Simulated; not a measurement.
# ClI3Cd, PBE: a self-consistent calculation at fixed positions

Program: an electronic-structure code (development build), plane waves with its own PAW datasets. The cell is a known structure type with other elements put in, then strained and with its atoms displaced. It was generated, and needn't be a real material.

## Input

Lengths are in Å, energies in eV and positions fractional. Keys for the starting density, mixing and convergence are left out.

```yaml
crystal:
  lattice:
    - [6.427426, 0.108468, -0.039051]
    - [0.108468, 6.325227, 0.088731]
    - [-0.039051, 0.088731, 6.243326]
  atoms:
    - { symbol: Cl, position: [0.493407, 0.523598, 0.527051] }
    - { symbol: I, position: [0.942232, 0.51534, 0.468295] }
    - { symbol: I, position: [0.471498, 0.991727, 0.555548] }
    - { symbol: I, position: [0.48531, 0.527637, 0.966384] }
    - { symbol: Cd, position: [0.959825, 0.043463, 0.000443] }
kpoints:
  mp_grid: { grid: [3, 3, 3], shift: [0.0, 0.0, 0.0] }
magnetization:
  spin_polarized: false
scf:
  occupations: { method: fermi_dirac }
  lower_state_search: "off"
hamiltonian:
  pseudopotentials: { kind: paw }
  xc: pbe
basis:
  ecutwfc: 420
```

## Result

- Free energy: -31870.4016 eV per cell, -6374.0803 eV per atom (its zero depends on the PAW datasets)
- Energy extrapolated to zero smearing: -31870.2555 eV per cell
- Valence electrons: 78
- k-points at the start of the run: 14
- Spin: not polarised

Electrons near each atom are the smooth valence density's integral over a sphere (radii in Å: Cl 1.28, I 1.40, Cd 1.40). The spheres may overlap, only waves up to 11 Å⁻¹ are summed, and the values aren't ionic charges.

| Atom | Electrons |
|---|---|
| Cl 1 | 5.99 |
| I 2 | 14.91 |
| I 3 | 14.92 |
| I 4 | 14.91 |
| Cd 5 | 18.43 |

Long-wave Fourier components of the smooth valence density, as its integral over the cell times exp(-iG·r), in electrons:

| h k l | d, Å | Re | Im |
|---|---|---|---|
| 1 0 0 | 6.424 | -4.12 | 5.50 |
| 0 1 0 | 6.321 | -3.14 | 0.79 |
| 0 0 1 | 6.241 | -1.92 | 6.18 |
| 1 1 0 | 4.585 | 8.91 | -8.47 |
| 1 0 -1 | 4.506 | 6.03 | 11.2 |
| 0 1 1 | 4.506 | 7.81 | -1.30 |
| 1 0 1 | 4.447 | 10.0 | -9.70 |
| 1 -1 0 | 4.430 | 6.79 | 5.05 |
| 0 1 -1 | 4.379 | 8.92 | -8.18 |
| 1 1 1 | 3.715 | 44.9 | 6.27 |
| 1 1 -1 | 3.675 | 43.4 | 3.28 |
| 1 -1 -1 | 3.663 | 42.3 | 15.1 |
| 1 -1 1 | 3.564 | 39.1 | 17.1 |
| 2 0 0 | 3.212 | 44.3 | 19.9 |

This state isn't known to be the ground state.
